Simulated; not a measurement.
# Sb3Sn4, r2SCAN: a self-consistent calculation at fixed positions

Program: an electronic-structure code (development build), plane waves with its own PAW datasets. The cell is a known structure type with other elements put in, at an estimated volume. It was generated, and needn't be a real material.

## Input

Lengths are in Å, energies in eV and positions fractional. Keys for the starting density, mixing and convergence are left out.

```yaml
crystal:
  lattice:
    - [0.717522, -4.237754, 0.0]
    - [0.0, 2.179616, -3.704412]
    - [12.873032, 0.0, 0.0]
  atoms:
    - { symbol: Sb, position: [0.0, 0.0, 0.0] }
    - { symbol: Sn, position: [0.7142, 0.8571, 0.4287] }
    - { symbol: Sn, position: [0.2858, 0.1429, 0.5713] }
    - { symbol: Sn, position: [0.4286, 0.7143, 0.8571] }
    - { symbol: Sn, position: [0.5714, 0.2857, 0.1429] }
    - { symbol: Sb, position: [0.1428, 0.5714, 0.2858] }
    - { symbol: Sb, position: [0.8572, 0.4286, 0.7142] }
kpoints:
  mp_grid: { grid: [5, 5, 2], shift: [0.5, 0.0, 0.5] }
magnetization:
  spin_polarized: false
scf:
  occupations: { method: fermi_dirac }
  lower_state_search: "off"
hamiltonian:
  pseudopotentials: { kind: paw }
  xc: r2scan
basis:
  ecutwfc: 500
```

## Result

- Free energy: -43651.6878 eV per cell, -6235.9554 eV per atom (its zero depends on the PAW datasets)
- Energy extrapolated to zero smearing: -43651.6463 eV per cell
- Valence electrons: 101
- k-points at the start of the run: 15
- Spin: not polarised

Electrons near each atom are the smooth valence density's integral over a sphere (radii in Å: Sb 1.40, Sn 1.40). The spheres may overlap, only waves up to 11 Å⁻¹ are summed, and the values aren't ionic charges.

| Atom | Electrons |
|---|---|
| Sb 1 | 13.09 |
| Sn 2 | 12.17 |
| Sn 3 | 12.17 |
| Sn 4 | 12.14 |
| Sn 5 | 12.14 |
| Sb 6 | 13.08 |
| Sb 7 | 13.08 |

Long-wave Fourier components of the smooth valence density, as its integral over the cell times exp(-iG·r), in electrons:

| h k l | d, Å | Re | Im |
|---|---|---|---|
| 0 0 1 | 12.632 | 0.52 | 0.00 |
| 0 0 2 | 6.316 | -0.71 | 0.00 |
| 0 0 3 | 4.210 | 1.97 | 0.00 |
| 0 1 0 | 3.704 | -0.65 | 0.00 |
| 1 0 1 | 3.704 | -0.66 | 0.00 |
| 1 -1 0 | 3.704 | -0.65 | 0.00 |
| 0 1 1 | 3.652 | 1.85 | 0.00 |
| 1 0 0 | 3.652 | 1.88 | 0.00 |
| 1 -1 1 | 3.652 | 1.85 | 0.00 |
| 0 1 -1 | 3.464 | 0.47 | 0.00 |
| 1 -1 -1 | 3.464 | 0.47 | 0.00 |
| 1 0 2 | 3.464 | 0.47 | 0.00 |
| 0 1 2 | 3.341 | 1.82 | 0.00 |
| 1 0 -1 | 3.341 | 1.82 | 0.00 |

This state isn't known to be the ground state.
